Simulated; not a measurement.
# Li2V2O6, RPBE: a self-consistent calculation at fixed positions

Program: an electronic-structure code (development build), plane waves with its own PAW datasets. The cell is a known structure type with other elements put in, at an estimated volume. It was generated, and needn't be a real material.

## Input

Lengths are in Å, energies in eV and positions fractional. Keys for the starting density, mixing and convergence are left out.

```yaml
crystal:
  lattice:
    - [5.01077302, 0.0, 0.0]
    - [-2.50538701, 4.33945865, 0.0]
    - [-2.50538701, 1.44648655, 4.49782086]
  atoms:
    - { symbol: Li, position: [0.2806, 0.7194, 0.8418] }
    - { symbol: Li, position: [0.7806, 0.2194, 0.3418] }
    - { symbol: V, position: [0.999, 0.001, 0.997] }
    - { symbol: V, position: [0.499, 0.501, 0.497] }
    - { symbol: O, position: [0.11001, 0.28051, 0.1875] }
    - { symbol: O, position: [0.71949, 0.642, 0.1875] }
    - { symbol: O, position: [0.358, 0.88999, 0.1875] }
    - { symbol: O, position: [0.21949, 0.38999, 0.6875] }
    - { symbol: O, position: [0.858, 0.78051, 0.6875] }
    - { symbol: O, position: [0.61001, 0.142, 0.6875] }
kpoints:
  mp_grid: { grid: [4, 4, 4], shift: [0.0, 0.0, 0.0] }
magnetization:
  spin_polarized: false
scf:
  occupations: { method: fermi_dirac }
  lower_state_search: "off"
hamiltonian:
  pseudopotentials: { kind: paw }
  xc: rpbe
basis:
  ecutwfc: 420
```

## Result

- Free energy: -9666.9903 eV per cell, -966.6990 eV per atom (its zero depends on the PAW datasets)
- Energy extrapolated to zero smearing: -9666.9902 eV per cell
- Valence electrons: 68
- k-points at the start of the run: 13
- Spin: not polarised

Electrons near each atom are the smooth valence density's integral over a sphere (radii in Å: Li 1.40, V 1.40, O 0.95). The spheres may overlap, only waves up to 11 Å⁻¹ are summed, and the values aren't ionic charges.

| Atom | Electrons |
|---|---|
| Li 1 | 3.44 |
| Li 2 | 3.44 |
| V 3 | 13.34 |
| V 4 | 13.34 |
| O 5 | 5.67 |
| O 6 | 5.67 |
| O 7 | 5.67 |
| O 8 | 5.67 |
| O 9 | 5.67 |
| O 10 | 5.67 |

Long-wave Fourier components of the smooth valence density, as the integral over the cell of the density times exp(-iG·r), in electrons:

| h k l | d, Å | Re | Im |
|---|---|---|---|
| 0 1 1 | 3.650 | 18.3 | 3.79 |
| 1 0 -1 | 3.650 | 18.3 | -3.79 |
| 1 -1 0 | 3.650 | 18.3 | 3.79 |
| 0 1 -1 | 2.663 | 13.9 | 3.19 |
| 1 -1 -2 | 2.663 | 13.9 | 3.19 |
| 1 0 1 | 2.663 | 13.9 | -3.19 |
| 1 1 0 | 2.505 | 6.53 | 0.00 |
| 1 -2 -1 | 2.505 | 6.53 | 0.00 |
| 2 -1 -1 | 2.505 | 6.53 | 0.00 |
| 0 0 2 | 2.249 | -3.31 | -11.5 |
| 1 1 1 | 2.189 | -15.0 | -6.26 |
| 1 1 -1 | 2.189 | 15.0 | -6.26 |
| 1 -2 0 | 2.189 | -15.0 | -6.26 |
| 2 -1 -2 | 2.189 | -15.0 | 6.26 |

This state isn't known to be the ground state.
